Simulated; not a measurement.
# Sb2Ag2Mg2, a composed functional: a self-consistent calculation at fixed positions

Program: an electronic-structure code (development build), plane waves with its own PAW datasets. The cell is strained, with displaced atoms. It was generated, and needn't be a real material.

## Input

Lengths are in Å, energies in eV and positions fractional. Keys for the starting density, mixing and convergence are left out.

```yaml
crystal:
  lattice:
    - [4.261565, -0.101739, -0.12409]
    - [-0.101739, 4.387001, -0.011843]
    - [-0.193428, -0.018461, 7.122432]
  atoms:
    - { symbol: Sb, position: [0.262997, 0.249628, 0.726692] }
    - { symbol: Sb, position: [0.755189, 0.764334, 0.264458] }
    - { symbol: Ag, position: [0.773678, 0.270652, 0.997393] }
    - { symbol: Ag, position: [0.236024, 0.757679, 0.982153] }
    - { symbol: Mg, position: [0.243503, 0.202791, 0.333681] }
    - { symbol: Mg, position: [0.775258, 0.726383, 0.679636] }
kpoints:
  mp_grid: { grid: [3, 3, 2], shift: [0, 0, 0] }
magnetization:
  spin_polarized: false
scf:
  occupations: { method: methfessel_paxton, width: 0.2672 }
hamiltonian:
  pseudopotentials: { kind: paw }
  xc: { exchange: pbe, correlation: pbe, exx: { coeff: 0.237 } }
basis:
  ecutwfc: 420
```

## Result

The hybrid ran on the mesh above. Its free energy and density were then corrected to a 4×4×3 mesh, by adding the change that a PBE run showed between the two meshes.

- Free energy: -32011.4363 eV per cell, -5335.2394 eV per atom (its zero depends on the PAW datasets)
- Valence electrons: 88
- k-points at the start of the run: 10
- Spin: not polarised

Electrons near each atom are the smooth valence density's integral over a sphere (radii in Å: Sb 1.40, Ag 1.40, Mg 1.40). The spheres may overlap, only waves up to 11 Å⁻¹ are summed, and the values aren't ionic charges.

| Atom | Electrons |
|---|---|
| Sb 1 | 13.27 |
| Sb 2 | 13.23 |
| Ag 3 | 18.12 |
| Ag 4 | 18.12 |
| Mg 5 | 8.80 |
| Mg 6 | 8.78 |

Long-wave Fourier components of the smooth valence density, as the integral over the cell of the density times exp(-iG·r), in electrons:

| h k l | d, Å | Re | Im |
|---|---|---|---|
| 0 0 1 | 7.114 | 23.2 | 2.51 |
| 0 1 0 | 4.383 | 0.99 | 0.34 |
| 1 0 0 | 4.253 | 4.72 | -0.17 |
| 1 0 -1 | 3.745 | -5.87 | 1.36 |
| 0 1 -1 | 3.744 | -8.17 | 4.96 |
| 0 1 1 | 3.720 | 4.27 | -2.85 |
| 1 0 1 | 3.563 | 10.9 | 1.00 |
| 0 0 2 | 3.557 | -0.44 | 3.24 |
| 1 -1 0 | 3.127 | 6.13 | -5.78 |
| 1 1 0 | 2.983 | -6.39 | -3.48 |
| 1 -1 -1 | 2.902 | -34.6 | 1.88 |
| 1 -1 1 | 2.825 | -30.4 | -1.03 |
| 1 0 -2 | 2.808 | -7.06 | -0.91 |
| 1 1 -1 | 2.796 | 33.2 | -2.84 |

This state isn't known to be the ground state.
